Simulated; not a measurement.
# Ge7B4Li16, BLYP: a self-consistent calculation at fixed positions

Program: an electronic-structure code (development build), plane waves with its own PAW datasets. The cell is a crystal's, with a point defect. It was generated, and needn't be a real material.

## Input

Lengths are in Å, energies in eV and positions fractional. Keys for the starting density, mixing and convergence are left out.

```yaml
crystal:
  lattice:
    - [6.57853, 3.848974, -0.181596]
    - [-4.350415, 7.636856, 0.015763]
    - [2.063138, 1.220565, 6.054995]
  atoms:
    - { symbol: Ge, position: [0.095959, 0.274702, 0.229105] }
    - { symbol: Ge, position: [0.124187, 0.75145, 0.213942] }
    - { symbol: Ge, position: [0.586213, 0.507648, 0.22589] }
    - { symbol: Ge, position: [0.25802, 0.24415, 0.783416] }
    - { symbol: Ge, position: [0.227834, 0.766194, 0.785275] }
    - { symbol: Ge, position: [0.70548, 0.018978, 0.807524] }
    - { symbol: Ge, position: [0.71888, 0.529642, 0.835074] }
    - { symbol: B, position: [0.399489, 0.24047, 0.373899] }
    - { symbol: B, position: [0.396676, 0.759165, 0.37259] }
    - { symbol: B, position: [0.88164, 0.987524, 0.373442] }
    - { symbol: B, position: [0.866417, 0.490628, 0.399008] }
    - { symbol: Li, position: [0.119019, 0.013347, 0.517249] }
    - { symbol: Li, position: [0.164347, 0.489146, 0.504701] }
    - { symbol: Li, position: [0.675701, 0.25312, 0.526333] }
    - { symbol: Li, position: [0.646024, 0.769802, 0.533059] }
    - { symbol: Li, position: [0.295549, 0.049967, 0.108324] }
    - { symbol: Li, position: [0.28361, 0.511665, 0.098385] }
    - { symbol: Li, position: [0.827965, 0.245668, 0.091887] }
    - { symbol: Li, position: [0.821886, 0.727147, 0.10593] }
    - { symbol: Li, position: [0.001636, 0.020923, 0.983771] }
    - { symbol: Li, position: [0.011058, 0.501227, 0.987959] }
    - { symbol: Li, position: [0.507942, 0.255872, 0.951072] }
    - { symbol: Li, position: [0.491238, 0.760629, 3.8e-05] }
    - { symbol: Li, position: [0.43492, 0.001638, 0.620292] }
    - { symbol: Li, position: [0.477311, 0.496017, 0.626741] }
    - { symbol: Li, position: [0.9593, 0.235965, 0.589116] }
    - { symbol: Li, position: [0.002918, 0.734721, 0.635536] }
kpoints:
  mp_grid: { grid: [3, 2, 3], shift: [0.0, 0.5, 0.5] }
magnetization:
  spin_polarized: false
scf:
  occupations: { method: fermi_dirac }
  lower_state_search: "off"
hamiltonian:
  pseudopotentials: { kind: paw }
  xc: blyp
basis:
  ecutwfc: 420
```

## Result

- Free energy: -34037.2886 eV per cell, -1260.6403 eV per atom (its zero depends on the PAW datasets)
- Energy extrapolated to zero smearing: -34037.1719 eV per cell
- Valence electrons: 158
- k-points at the start of the run: 9
- Spin: not polarised

Electrons near each atom are the smooth valence density's integral over a sphere (radii in Å: Ge 1.40, B 1.15, Li 1.40). The spheres may overlap, only waves up to 11 Å⁻¹ are summed, and the values aren't ionic charges.

| Atom | Electrons |
|---|---|
| Ge 1 | 12.99 |
| Ge 2 | 12.89 |
| Ge 3 | 12.95 |
| Ge 4 | 12.92 |
| Ge 5 | 12.96 |
| Ge 6 | 12.79 |
| Ge 7 | 12.98 |
| B 8 | 2.23 |
| B 9 | 2.27 |
| B 10 | 2.25 |
| B 11 | 2.27 |
| Li 12 | 2.72 |
| Li 13 | 2.65 |
| Li 14 | 2.70 |
| Li 15 | 2.63 |
| Li 16 | 2.71 |
| Li 17 | 2.89 |
| Li 18 | 2.66 |
| Li 19 | 2.70 |
| Li 20 | 2.72 |
| Li 21 | 2.77 |
| Li 22 | 2.88 |
| Li 23 | 2.85 |
| Li 24 | 2.77 |
| Li 25 | 2.81 |
| Li 26 | 2.94 |
| Li 27 | 2.90 |

Long-wave Fourier components of the smooth valence density, as its integral over the cell times exp(-iG·r), in electrons:

| h k l | d, Å | Re | Im |
|---|---|---|---|
| 0 1 0 | 8.788 | -12.9 | 0.10 |
| 1 0 0 | 7.153 | 5.01 | -10.8 |
| 0 0 1 | 6.110 | 16.1 | 6.77 |
| 1 0 1 | 5.726 | -6.94 | -10.9 |
| 1 1 0 | 5.574 | 9.04 | -7.43 |
| 1 -1 0 | 5.522 | 7.48 | -7.20 |
| 0 1 1 | 5.026 | -4.01 | 18.2 |
| 0 1 -1 | 5.008 | -4.17 | -13.8 |
| 1 1 1 | 4.822 | -8.31 | -11.6 |
| 1 -1 1 | 4.773 | 2.18 | -12.0 |
| 0 2 0 | 4.394 | -12.2 | -5.06 |
| 1 0 -1 | 4.011 | 5.83 | 14.1 |
| 1 2 0 | 3.760 | -14.9 | 53.7 |
| 1 -2 0 | 3.728 | -32.3 | 46.0 |

This state isn't known to be the ground state.
